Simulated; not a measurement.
# RbZn3As3, PBE: a self-consistent calculation at fixed positions

Program: an electronic-structure code (development build), plane waves with its own PAW datasets. The cell is a crystal's, with a point defect. It was generated, and needn't be a real material.

## Input

Lengths are in Å, energies in eV and positions fractional. Keys for the starting density, mixing and convergence are left out.

```yaml
crystal:
  lattice:
    - [4.10342, -0.036226, 0.02539]
    - [-0.036226, 4.130891, 0.014579]
    - [0.063027, 0.03619, 10.188392]
  atoms:
    - { symbol: Rb, position: [0.03432, 0.990884, 0.482664] }
    - { symbol: Zn, position: [0.475618, 0.01496, 0.156575] }
    - { symbol: Zn, position: [0.988139, 0.510511, 0.85668] }
    - { symbol: Zn, position: [0.536701, 0.965142, 0.844047] }
    - { symbol: As, position: [0.559879, 0.49628, 0.32088] }
    - { symbol: As, position: [0.558994, 0.498951, 0.687668] }
    - { symbol: As, position: [0.993644, 0.072071, 0.997223] }
kpoints:
  mp_grid: { grid: [5, 4, 2], shift: [0.0, 0.5, 0.5] }
magnetization:
  spin_polarized: false
scf:
  occupations: { method: fermi_dirac }
  lower_state_search: "off"
hamiltonian:
  pseudopotentials: { kind: paw }
  xc: pbe
basis:
  ecutwfc: 420
```

## Result

- Free energy: -27793.0322 eV per cell, -3970.4332 eV per atom (its zero depends on the PAW datasets)
- Energy extrapolated to zero smearing: -27792.9569 eV per cell
- Valence electrons: 90
- k-points at the start of the run: 20
- Spin: not polarised

Electrons near each atom are the smooth valence density's integral over a sphere (radii in Å: Rb 1.40, Zn 1.40, As 1.40). The spheres may overlap, only waves up to 11 Å⁻¹ are summed, and the values aren't ionic charges.

| Atom | Electrons |
|---|---|
| Rb 1 | 7.50 |
| Zn 2 | 11.07 |
| Zn 3 | 11.37 |
| Zn 4 | 11.25 |
| As 5 | 13.80 |
| As 6 | 13.98 |
| As 7 | 14.16 |

Long-wave Fourier components of the smooth valence density, as its integral over the cell times exp(-iG·r), in electrons:

| h k l | d, Å | Re | Im |
|---|---|---|---|
| 0 0 1 | 10.188 | 14.5 | 8.65 |
| 0 0 2 | 5.094 | -8.30 | 12.9 |
| 0 1 0 | 4.130 | 1.94 | -3.40 |
| 1 0 0 | 4.103 | -14.0 | 9.42 |
| 0 1 1 | 3.837 | 15.9 | -12.4 |
| 1 0 1 | 3.822 | 6.92 | 5.88 |
| 0 1 -1 | 3.818 | 21.8 | 4.02 |
| 1 0 -1 | 3.789 | 14.3 | -7.82 |
| 0 0 3 | 3.396 | 1.16 | 1.27 |
| 0 1 2 | 3.220 | 20.5 | -12.7 |
| 1 0 2 | 3.215 | 28.6 | 3.17 |
| 0 1 -2 | 3.197 | 25.9 | 3.32 |
| 1 0 -2 | 3.176 | 36.0 | -15.1 |
| 1 -1 0 | 2.937 | 7.19 | -3.47 |

This state isn't known to be the ground state.
